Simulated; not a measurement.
# Cu4Pr4Ge4, r2SCAN: a self-consistent calculation at fixed positions

Program: an electronic-structure code (development build), plane waves with its own PAW datasets. The cell is a known structure type with other elements put in, at an estimated volume. It was generated, and needn't be a real material.

## Input

Lengths are in Å, energies in eV and positions fractional. Keys for the starting density, mixing and convergence are left out.

```yaml
crystal:
  lattice:
    - [2.18128842, 3.77809851, 0.0]
    - [-4.36257683, 7.55619702, 0.0]
    - [0.0, 0.0, 7.28787289]
  atoms:
    - { symbol: Cu, position: [0.3333, 0.1667, 0.7119], spin: 1.0 }
    - { symbol: Cu, position: [0.3333, 0.6667, 0.7119], spin: -1.0 }
    - { symbol: Cu, position: [0.6666, 0.33335, 0.2119], spin: 1.0 }
    - { symbol: Cu, position: [0.6666, 0.83335, 0.2119], spin: -1.0 }
    - { symbol: Pr, position: [0.0, 0.0, 0.0], spin: 2.0 }
    - { symbol: Pr, position: [0.0, 0.5, 0.0], spin: -2.0 }
    - { symbol: Pr, position: [0.0, 0.0, 0.5], spin: 2.0 }
    - { symbol: Pr, position: [0.0, 0.5, 0.5], spin: -2.0 }
    - { symbol: Ge, position: [0.3333, 0.1667, 0.2752], spin: 0.0 }
    - { symbol: Ge, position: [0.3333, 0.6667, 0.2752], spin: 0.0 }
    - { symbol: Ge, position: [0.6666, 0.33335, 0.7752], spin: 0.0 }
    - { symbol: Ge, position: [0.6666, 0.83335, 0.7752], spin: 0.0 }
kpoints:
  mp_grid: { grid: [5, 3, 3], shift: [0.0, 0.0, 0.5] }
magnetization:
  spin_polarized: true
scf:
  occupations: { method: fermi_dirac }
hamiltonian:
  pseudopotentials: { kind: paw }
  xc: r2scan
basis:
  ecutwfc: 500
```

## Result

- Free energy: -71539.6723 eV per cell, -5961.6394 eV per atom (its zero depends on the PAW datasets)
- Energy extrapolated to zero smearing: -71539.6076 eV per cell
- Valence electrons: 184
- k-points at the start of the run: 23
- Spin: collinear
- Total spin moment of the cell: about 0.0 μB

Electrons near each atom are the smooth valence density's integral over a sphere (radii in Å: Cu 1.40, Pr 1.40, Ge 1.40). The spheres may overlap, only waves up to 11 Å⁻¹ are summed, and the values aren't ionic charges. The spin moments are the program's own, from other spheres that don't overlap.

| Atom | Electrons | Spin moment, μB |
|---|---|---|
| Cu 1 | 18.67 | 0.00 |
| Cu 2 | 18.67 | 0.00 |
| Cu 3 | 18.67 | 0.00 |
| Cu 4 | 18.67 | 0.00 |
| Pr 5 | 10.46 | 2.10 |
| Pr 6 | 10.46 | -2.10 |
| Pr 7 | 10.46 | 2.10 |
| Pr 8 | 10.46 | -2.10 |
| Ge 9 | 13.18 | -0.01 |
| Ge 10 | 13.18 | 0.01 |
| Ge 11 | 13.18 | 0.01 |
| Ge 12 | 13.18 | -0.01 |

Long-wave Fourier components of the smooth valence density, as the integral over the cell of the density times exp(-iG·r), in electrons:

| h k l | d, Å | Re | Im |
|---|---|---|---|
| 1 0 0 | 3.778 | -24.4 | -0.02 |
| 0 2 0 | 3.778 | -24.3 | 0.02 |
| 1 2 0 | 3.778 | -24.3 | 0.00 |
| 0 0 2 | 3.644 | -68.3 | -15.6 |
| 1 0 1 | 3.354 | 16.1 | 18.4 |
| 1 0 -1 | 3.354 | -16.1 | 18.3 |
| 0 2 1 | 3.354 | 16.1 | 18.3 |
| 0 2 -1 | 3.354 | -16.1 | 18.4 |
| 1 2 1 | 3.354 | -16.1 | -18.4 |
| 1 2 -1 | 3.354 | 16.1 | -18.4 |
| 1 0 2 | 2.623 | 59.2 | 6.95 |
| 1 0 -2 | 2.623 | 59.3 | -6.93 |
| 0 2 2 | 2.623 | 59.3 | 6.93 |
| 0 2 -2 | 2.623 | 59.3 | -6.95 |

This state isn't known to be the ground state. An open f shell has many self-consistent states, and a run often ends in a higher one.
